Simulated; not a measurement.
# Ge2Lu2Ag2, a composed functional: a self-consistent calculation at fixed positions

Program: an electronic-structure code (development build), plane waves with its own PAW datasets. The cell is a known structure type with other elements put in, at an estimated volume. It was generated, and needn't be a real material.

## Input

Lengths are in Å, energies in eV and positions fractional. Keys for the starting density, mixing and convergence are left out.

```yaml
crystal:
  lattice:
    - [4.439448, 0.0, 0.0]
    - [-2.219724, 3.844677, 0.0]
    - [0.0, 0.0, 6.92688]
  atoms:
    - { symbol: Ge, position: [0.3333, 0.6667, 0.279] }
    - { symbol: Ge, position: [0.6666, 0.3333, 0.779] }
    - { symbol: Lu, position: [0.0, 0.0, 0.0] }
    - { symbol: Lu, position: [0.0, 0.0, 0.5] }
    - { symbol: Ag, position: [0.3333, 0.6667, 0.685] }
    - { symbol: Ag, position: [0.6666, 0.3333, 0.185] }
kpoints:
  mp_grid: { grid: [5, 5, 3], shift: [0.0, 0.0, 0.0] }
magnetization:
  spin_polarized: false
scf:
  occupations: { method: fermi_dirac }
  lower_state_search: "off"
hamiltonian:
  pseudopotentials: { kind: paw }
  xc: { exchange: { rpbe: 0.63, pbe: 0.37 }, correlation: lda }
basis:
  ecutwfc: 420
```

## Result

- Free energy: -53614.1697 eV per cell, -8935.6949 eV per atom (its zero depends on the PAW datasets)
- Energy extrapolated to zero smearing: -53614.1555 eV per cell
- Valence electrons: 116
- k-points at the start of the run: 24
- Spin: not polarised

Electrons near each atom are the smooth valence density's integral over a sphere (radii in Å: Ge 1.40, Lu 1.40, Ag 1.40). The spheres may overlap, only waves up to 11 Å⁻¹ are summed, and the values aren't ionic charges.

| Atom | Electrons |
|---|---|
| Ge 1 | 13.17 |
| Ge 2 | 13.17 |
| Lu 3 | 22.93 |
| Lu 4 | 22.93 |
| Ag 5 | 18.34 |
| Ag 6 | 18.34 |

Long-wave Fourier components of the smooth valence density, as the integral over the cell of the density times exp(-iG·r), in electrons:

| h k l | d, Å | Re | Im |
|---|---|---|---|
| 0 1 0 | 3.845 | 13.2 | 0.00 |
| 1 0 0 | 3.845 | 13.2 | -0.01 |
| 1 -1 0 | 3.845 | 13.2 | -0.01 |
| 0 0 2 | 3.463 | -1.61 | -12.8 |
| 0 1 1 | 3.362 | -4.03 | -12.7 |
| 0 1 -1 | 3.362 | 4.03 | -12.7 |
| 1 0 1 | 3.362 | 4.03 | 12.7 |
| 1 0 -1 | 3.362 | -4.03 | 12.7 |
| 1 -1 1 | 3.362 | -4.03 | -12.7 |
| 1 -1 -1 | 3.362 | 4.03 | -12.7 |
| 0 1 2 | 2.573 | 46.9 | 4.94 |
| 0 1 -2 | 2.573 | 46.9 | -4.94 |
| 1 0 2 | 2.573 | 47.0 | 4.95 |
| 1 0 -2 | 2.573 | 47.0 | -4.94 |

This state isn't known to be the ground state.
